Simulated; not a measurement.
# Cs2Sb2O4, r2SCAN0: a self-consistent calculation at fixed positions

Program: an electronic-structure code (development build), plane waves with its own PAW datasets. The cell is strained, with displaced atoms. It was generated, and needn't be a real material.

## Input

Lengths are in Å, energies in eV and positions fractional. Keys for the starting density, mixing and convergence are left out.

```yaml
crystal:
  lattice:
    - [4.093744, 4.935331, 0.014988]
    - [4.078415, -4.922622, 0.006003]
    - [2.959872, 0.00027, -4.765282]
  atoms:
    - { symbol: Cs, position: [0.657007, 0.367663, 0.750239] }
    - { symbol: Cs, position: [0.357502, 0.649661, 0.232145] }
    - { symbol: Sb, position: [0.087752, 0.923664, 0.731978] }
    - { symbol: Sb, position: [0.93773, 0.089234, 0.230855] }
    - { symbol: O, position: [0.801933, 0.885068, 0.696868] }
    - { symbol: O, position: [0.121995, 0.194659, 0.817228] }
    - { symbol: O, position: [0.188137, 0.113062, 0.337531] }
    - { symbol: O, position: [0.872944, 0.799189, 0.203357] }
kpoints:
  mp_grid: { grid: [2, 2, 3], shift: [0, 0, 0] }
magnetization:
  spin_polarized: false
scf:
  occupations: { method: cold, width: 0.1767 }
hamiltonian:
  pseudopotentials: { kind: paw }
  xc: r2scan0
basis:
  ecutwfc: 500
```

## Result

The hybrid ran on the mesh above. Its free energy and density were then corrected to a 3×3×4 mesh, by adding the change that an r2SCAN run showed between the two meshes.

- Free energy: -26644.8926 eV per cell, -3330.6116 eV per atom (its zero depends on the PAW datasets)
- Valence electrons: 72
- k-points at the start of the run: 8
- Spin: not polarised

Electrons near each atom are the smooth valence density's integral over a sphere (radii in Å: Cs 1.40, Sb 1.40, O 0.95). The spheres may overlap, only waves up to 11 Å⁻¹ are summed, and the values aren't ionic charges.

| Atom | Electrons |
|---|---|
| Cs 1 | 6.69 |
| Cs 2 | 6.69 |
| Sb 3 | 13.74 |
| Sb 4 | 13.72 |
| O 5 | 5.79 |
| O 6 | 5.82 |
| O 7 | 5.90 |
| O 8 | 5.77 |

Long-wave Fourier components of the smooth valence density, as the integral over the cell of the density times exp(-iG·r), in electrons:

| h k l | d, Å | Re | Im |
|---|---|---|---|
| 1 0 0 | 5.692 | 26.6 | -1.06 |
| 0 1 0 | 5.672 | 25.7 | -0.23 |
| 1 -1 0 | 4.929 | 29.5 | -0.28 |
| 1 0 1 | 4.812 | 0.42 | 0.62 |
| 0 1 1 | 4.809 | -2.36 | -0.29 |
| 0 0 1 | 4.773 | -0.10 | 0.31 |
| 1 1 1 | 3.975 | 0.00 | 0.27 |
| 1 1 0 | 3.477 | 19.2 | -3.35 |
| 1 -1 -1 | 3.432 | -15.7 | 3.33 |
| 1 -1 1 | 3.426 | 14.4 | 2.41 |
| 2 0 1 | 3.098 | 27.1 | -1.07 |
| 0 2 1 | 3.090 | -28.1 | 0.60 |
| 1 0 -1 | 3.066 | -0.77 | 1.74 |
| 0 1 -1 | 3.061 | -0.53 | -1.20 |

This state isn't known to be the ground state.
